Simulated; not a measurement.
# Ge, r2SCAN: a self-consistent calculation at fixed positions

Program: an electronic-structure code (development build), plane waves with its own PAW datasets. The system is an isolated atom, molecule or cluster in a periodic box.

## Input

Lengths are in Å, energies in eV and positions fractional. Keys for the starting density, mixing and convergence are left out.

```yaml
crystal:
  lattice:
    - [10.205098, 0.0, 0.0]
    - [0.0, 10.554669, 0.0]
    - [0.0, 0.0, 10.517936]
  atoms:
    - { symbol: Ge, position: [0.707319, 0.181365, 0.373579] }
kpoints:
  mp_grid: { grid: [1, 1, 1], shift: [0.0, 0.0, 0.0] }
magnetization:
  spin_polarized: false
scf:
  occupations: { method: fermi_dirac }
  lower_state_search: "off"
hamiltonian:
  pseudopotentials: { kind: paw }
  xc: r2scan
basis:
  ecutwfc: 500
```

## Result

- Free energy: -4298.1820 eV per cell, -4298.1820 eV per atom (its zero depends on the PAW datasets)
- Energy extrapolated to zero smearing: -4297.9911 eV per cell
- Valence electrons: 14
- k-points at the start of the run: 1
- Spin: not polarised

Electrons near each atom are the smooth valence density's integral over a sphere (radii in Å: Ge 1.40). The spheres may overlap, only waves up to 11 Å⁻¹ are summed, and the values aren't ionic charges.

| Atom | Electrons |
|---|---|
| Ge 1 | 12.31 |

Long-wave Fourier components of the smooth valence density, as its integral over the cell times exp(-iG·r), in electrons:

| h k l | d, Å | Re | Im |
|---|---|---|---|
| 0 1 0 | 10.555 | 5.61 | -12.2 |
| 0 0 1 | 10.518 | -9.40 | -9.57 |
| 1 0 0 | 10.205 | -3.55 | 12.9 |
| 0 1 1 | 7.450 | -12.1 | 4.36 |
| 0 1 -1 | 7.450 | 4.58 | 12.1 |
| 1 1 0 | 7.337 | 9.85 | 8.28 |
| 1 -1 0 | 7.337 | -12.7 | 2.09 |
| 1 0 1 | 7.324 | 11.2 | -6.26 |
| 1 0 -1 | 7.324 | -6.46 | -11.1 |
| 1 1 1 | 6.017 | -0.95 | -12.4 |
| 1 1 -1 | 6.017 | -12.3 | 1.17 |
| 1 -1 1 | 6.017 | 10.0 | 7.32 |
| 1 -1 -1 | 6.017 | 7.14 | -10.1 |
| 0 2 0 | 5.277 | -7.81 | -9.12 |

This state isn't known to be the ground state.
